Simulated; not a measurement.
# Ru3SnC2, PBE: a self-consistent calculation at fixed positions

Program: an electronic-structure code (development build), plane waves with its own PAW datasets. The cell is a crystal's, with a point defect. It was generated, and needn't be a real material.

## Input

Lengths are in Å, energies in eV and positions fractional. Keys for the starting density, mixing and convergence are left out.

```yaml
crystal:
  lattice:
    - [3.271657, -0.072429, -0.070537]
    - [-0.111173, 4.881342, 0.063239]
    - [-0.106422, 0.062161, 4.89594]
  atoms:
    - { symbol: Ru, position: [0.979845, 0.349504, 0.236871] }
    - { symbol: Sn, position: [0.486683, 0.139915, 0.753996] }
    - { symbol: Ru, position: [0.965395, 0.648602, 0.757374] }
    - { symbol: Ru, position: [0.505865, 0.83453, 0.239667] }
    - { symbol: C, position: [0.028894, 0.006212, 0.020666] }
    - { symbol: C, position: [0.49544, 0.525747, 0.513198] }
kpoints:
  mp_grid: { grid: [6, 4, 4], shift: [0.0, 0.0, 0.5] }
magnetization:
  spin_polarized: false
scf:
  occupations: { method: fermi_dirac }
  lower_state_search: "off"
hamiltonian:
  pseudopotentials: { kind: paw }
  xc: pbe
total_charge: 2
basis:
  ecutwfc: 420
```

## Result

- Free energy: -24193.3228 eV per cell, -4032.2205 eV per atom (its zero depends on the PAW datasets)
- Energy extrapolated to zero smearing: -24193.2450 eV per cell
- Valence electrons: 68
- k-points at the start of the run: 48
- Spin: not polarised

Electrons near each atom are the smooth valence density's integral over a sphere (radii in Å: Ru 1.40, Sn 1.40, C 1.06). The spheres may overlap, only waves up to 11 Å⁻¹ are summed, and the values aren't ionic charges.

| Atom | Electrons |
|---|---|
| Ru 1 | 14.87 |
| Sn 2 | 12.30 |
| Ru 3 | 15.02 |
| Ru 4 | 15.09 |
| C 5 | 3.91 |
| C 6 | 3.81 |

Long-wave Fourier components of the smooth valence density, as its integral over the cell times exp(-iG·r), in electrons:

| h k l | d, Å | Re | Im |
|---|---|---|---|
| 0 0 1 | 4.891 | 2.79 | -2.10 |
| 0 1 0 | 4.877 | -1.68 | 3.05 |
| 0 1 1 | 3.496 | 3.63 | -0.79 |
| 0 1 -1 | 3.412 | 5.86 | -0.08 |
| 1 0 0 | 3.267 | 1.30 | 2.67 |
| 1 0 -1 | 2.772 | 4.42 | -0.92 |
| 1 -1 0 | 2.771 | -14.0 | 0.05 |
| 1 0 1 | 2.665 | 4.35 | 0.56 |
| 1 1 0 | 2.660 | -16.2 | -4.55 |
| 1 -1 -1 | 2.464 | -25.9 | -1.99 |
| 0 0 2 | 2.446 | -26.0 | -2.01 |
| 0 2 0 | 2.438 | -6.16 | -0.60 |
| 1 -1 1 | 2.361 | 22.9 | 1.63 |
| 1 1 -1 | 2.358 | 21.0 | 1.93 |

This state isn't known to be the ground state.
